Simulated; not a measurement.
# NaZn4As3, PBE: a self-consistent calculation at fixed positions

Program: an electronic-structure code (development build), plane waves with its own PAW datasets. The cell is strained, with displaced atoms. It was generated, and needn't be a real material.

## Input

Lengths are in Å, energies in eV and positions fractional. Keys for the starting density, mixing and convergence are left out.

```yaml
crystal:
  lattice:
    - [2.187488, 3.721783, 0.069855]
    - [-1.976409, 3.599916, 0.056177]
    - [-0.034425, -2.249408, 10.831103]
  atoms:
    - { symbol: Na, position: [0.485115, 0.505177, 0.511241] }
    - { symbol: Zn, position: [0.093779, 0.073188, 0.273706] }
    - { symbol: Zn, position: [0.892944, 0.928991, 0.726862] }
    - { symbol: Zn, position: [0.292865, 0.308783, 0.907899] }
    - { symbol: Zn, position: [0.722007, 0.696581, 0.10121] }
    - { symbol: As, position: [0.239283, 0.226494, 0.686989] }
    - { symbol: As, position: [0.78815, 0.753879, 0.314706] }
    - { symbol: As, position: [0.006664, 0.980761, 0.000558] }
kpoints:
  mp_grid: { grid: [5, 5, 2], shift: [0.5, 0.0, 0.5] }
magnetization:
  spin_polarized: false
scf:
  occupations: { method: fermi_dirac }
  lower_state_search: "off"
hamiltonian:
  pseudopotentials: { kind: paw }
  xc: pbe
basis:
  ecutwfc: 420
```

## Result

- Free energy: -29332.7997 eV per cell, -3666.6000 eV per atom (its zero depends on the PAW datasets)
- Energy extrapolated to zero smearing: -29332.7951 eV per cell
- Valence electrons: 102
- k-points at the start of the run: 25
- Spin: not polarised

Electrons near each atom are the smooth valence density's integral over a sphere (radii in Å: Na 1.40, Zn 1.40, As 1.40). The spheres may overlap, only waves up to 11 Å⁻¹ are summed, and the values aren't ionic charges.

| Atom | Electrons |
|---|---|
| Na 1 | 8.24 |
| Zn 2 | 11.31 |
| Zn 3 | 11.30 |
| Zn 4 | 11.27 |
| Zn 5 | 11.30 |
| As 6 | 14.26 |
| As 7 | 14.27 |
| As 8 | 14.17 |

Long-wave Fourier components of the smooth valence density, as its integral over the cell times exp(-iG·r), in electrons:

| h k l | d, Å | Re | Im |
|---|---|---|---|
| 0 0 1 | 10.868 | 10.1 | 0.08 |
| 0 0 2 | 5.434 | -10.2 | -1.36 |
| 1 0 0 | 3.693 | 18.6 | -0.65 |
| 0 0 3 | 3.623 | 28.7 | 1.42 |
| 1 1 -1 | 3.618 | 15.7 | 0.72 |
| 1 0 -1 | 3.599 | -8.57 | 3.13 |
| 1 1 0 | 3.593 | -10.4 | 3.15 |
| 0 1 0 | 3.512 | 15.9 | 1.69 |
| 0 1 -1 | 3.439 | -12.3 | 0.04 |
| 1 0 1 | 3.404 | 30.5 | -3.04 |
| 1 1 -2 | 3.293 | 26.9 | 1.55 |
| 0 1 1 | 3.252 | 30.6 | 1.48 |
| 1 1 1 | 3.236 | -17.5 | 1.57 |
| 1 0 -2 | 3.193 | -17.0 | -3.84 |

This state isn't known to be the ground state.
